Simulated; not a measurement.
# I8Co2Rb4, a composed functional: a self-consistent calculation at fixed positions

Program: an electronic-structure code (development build), plane waves with its own PAW datasets. The cell is a slab in vacuum. It was generated, and needn't be a real material.

## Input

Lengths are in Å, energies in eV and positions fractional. Keys for the starting density, mixing and convergence are left out.

```yaml
crystal:
  lattice:
    - [7.850308, 0.0, 0.0]
    - [-3.097328, 10.0568, 0.0]
    - [0.0, 0.0, 23.38997031]
  atoms:
    - { symbol: I, position: [0.122436, 0.965701, 0.45289449] }
    - { symbol: I, position: [0.852715, 0.045955, 0.62778228] }
    - { symbol: Co, position: [0.282698, 0.219481, 0.4498176], spin: 3.0 }
    - { symbol: Co, position: [0.686639, 0.785391, 0.62225934], spin: 3.0 }
    - { symbol: Rb, position: [0.722561, 0.036118, 0.462184] }
    - { symbol: Rb, position: [0.307442, 0.972089, 0.63041226] }
    - { symbol: I, position: [0.048957, 0.361944, 0.45072154] }
    - { symbol: I, position: [0.880885, 0.65027, 0.63327672] }
    - { symbol: Rb, position: [0.812449, 0.599961, 0.45015692] }
    - { symbol: Rb, position: [0.161358, 0.414094, 0.63659638] }
    - { symbol: I, position: [0.491764, 0.249404, 0.36340363] }
    - { symbol: I, position: [0.493378, 0.723755, 0.54143084] }
    - { symbol: I, position: [0.482876, 0.728435, 0.37182414] }
    - { symbol: I, position: [0.510112, 0.291878, 0.54076691] }
kpoints:
  mp_grid: { grid: [3, 2, 1], shift: [0.5, 0.5, 0.0] }
magnetization:
  spin_polarized: true
scf:
  occupations: { method: fermi_dirac, width: 0.1266 }
hamiltonian:
  pseudopotentials: { kind: paw }
  xc:
    exchange: { pbe: { weight: 1.0, kappa: 1.193, mu: 0.1842 } }
    correlation: { pbe: { weight: 1.0, beta: 0.0564 } }
efield:
  axis: 3
  dipole_correction: true
basis:
  ecutwfc: 420
```

## Result

- Free energy: -83171.6392 eV per cell, -5940.8314 eV per atom (its zero depends on the PAW datasets)
- Energy extrapolated to zero smearing: -83171.4481 eV per cell
- Valence electrons: 206
- k-points at the start of the run: 3
- Spin: collinear

Electrons near each atom are the smooth valence density's integral over a sphere (radii in Å: I 1.40, Co 1.39, Rb 1.40). The spheres may overlap, only waves up to 11 Å⁻¹ are summed, and the values aren't ionic charges. The spin moments are the program's own, from other spheres that don't overlap.

| Atom | Electrons | Spin moment, μB |
|---|---|---|
| I 1 | 15.13 | 0.08 |
| I 2 | 15.12 | 0.03 |
| Co 3 | 16.11 | 2.38 |
| Co 4 | 16.46 | 1.94 |
| Rb 5 | 7.46 | 0.00 |
| Rb 6 | 7.43 | 0.00 |
| I 7 | 15.11 | 0.08 |
| I 8 | 15.18 | 0.04 |
| Rb 9 | 7.44 | 0.01 |
| Rb 10 | 7.42 | 0.00 |
| I 11 | 15.09 | 0.14 |
| I 12 | 15.16 | 0.05 |
| I 13 | 15.04 | 0.12 |
| I 14 | 15.11 | 0.06 |

Long-wave Fourier components of the smooth valence density, as its integral over the cell times exp(-iG·r), in electrons:

| h k l | d, Å | Re | Im |
|---|---|---|---|
| 0 0 1 | 23.390 | -167 | 12.9 |
| 0 0 2 | 11.695 | 76.5 | -12.3 |
| 0 1 0 | 10.057 | 11.6 | 0.07 |
| 0 1 1 | 9.239 | -32.2 | 9.51 |
| 0 1 -1 | 9.239 | 13.5 | 0.02 |
| 0 0 3 | 7.797 | 11.0 | -4.98 |
| 0 1 2 | 7.625 | 37.6 | -20.9 |
| 0 1 -2 | 7.625 | -30.0 | -11.0 |
| 1 0 0 | 7.503 | -21.8 | 5.68 |
| 1 0 1 | 7.144 | -7.49 | 19.3 |
| 1 0 -1 | 7.144 | 41.8 | -19.7 |
| 1 -1 0 | 7.098 | 38.5 | 4.62 |
| 1 -1 1 | 6.792 | -40.9 | 3.71 |
| 1 -1 -1 | 6.792 | -23.5 | -9.70 |

This state isn't known to be the ground state.
